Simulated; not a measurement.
# Ni4Mn4, PBE: a self-consistent calculation at fixed positions

Program: an electronic-structure code (development build), plane waves with its own PAW datasets. The cell is a slab in vacuum. It was generated, and needn't be a real material.

## Input

Lengths are in Å, energies in eV and positions fractional. Keys for the starting density, mixing and convergence are left out.

```yaml
crystal:
  lattice:
    - [2.884613, 0.0, 0.0]
    - [-0.024009, -2.892712, 0.0]
    - [0.0, 0.0, 20.828644]
  atoms:
    - { symbol: Ni, position: [0.481017, 0.455851, 0.110371] }
    - { symbol: Ni, position: [0.485353, 0.510985, 0.246759] }
    - { symbol: Ni, position: [0.49325, 0.532282, 0.37404] }
    - { symbol: Ni, position: [0.547047, 0.519, 0.514897] }
    - { symbol: Mn, position: [0.030539, 0.988453, 0.031633] }
    - { symbol: Mn, position: [0.029013, 0.98039, 0.185573] }
    - { symbol: Mn, position: [0.983059, 0.016411, 0.315567] }
    - { symbol: Mn, position: [0.0143, 0.016155, 0.450323] }
kpoints:
  mp_grid: { grid: [6, 6, 1], shift: [0.0, 0.0, 0.0] }
magnetization:
  spin_polarized: false
scf:
  occupations: { method: fermi_dirac }
  lower_state_search: "off"
hamiltonian:
  pseudopotentials: { kind: paw }
  xc: pbe
basis:
  ecutwfc: 420
```

## Result

- Free energy: -38948.0939 eV per cell, -4868.5117 eV per atom (its zero depends on the PAW datasets)
- Energy extrapolated to zero smearing: -38947.7337 eV per cell
- Valence electrons: 132
- k-points at the start of the run: 20
- Spin: not polarised

Electrons near each atom are the smooth valence density's integral over a sphere (radii in Å: Ni 1.38, Mn 1.40). The spheres may overlap, only waves up to 11 Å⁻¹ are summed, and the values aren't ionic charges.

| Atom | Electrons |
|---|---|
| Ni 1 | 17.60 |
| Ni 2 | 18.00 |
| Ni 3 | 17.94 |
| Ni 4 | 17.42 |
| Mn 5 | 14.08 |
| Mn 6 | 14.73 |
| Mn 7 | 14.82 |
| Mn 8 | 14.58 |

Long-wave Fourier components of the smooth valence density, as the integral over the cell of the density times exp(-iG·r), in electrons:

| h k l | d, Å | Re | Im |
|---|---|---|---|
| 0 0 1 | 20.829 | -15.9 | -75.1 |
| 0 0 2 | 10.414 | 7.94 | -0.69 |
| 0 0 3 | 6.943 | -10.1 | -14.5 |
| 0 0 4 | 5.207 | 11.5 | -7.75 |
| 0 0 5 | 4.166 | -9.57 | -3.72 |
| 0 0 6 | 3.471 | 8.95 | -11.7 |
| 0 0 7 | 2.975 | -13.7 | 5.61 |
| 0 1 0 | 2.893 | -12.2 | 1.44 |
| 1 0 0 | 2.885 | -12.6 | -3.12 |
| 0 1 1 | 2.865 | 12.6 | 2.33 |
| 0 1 -1 | 2.865 | 11.9 | -9.66 |
| 1 0 1 | 2.857 | 7.07 | -0.28 |
| 1 0 -1 | 2.857 | 15.8 | -13.4 |
| 0 1 2 | 2.787 | -1.69 | 4.08 |

This state isn't known to be the ground state. Spin polarisation was switched off, and a magnetic state may lie much lower.
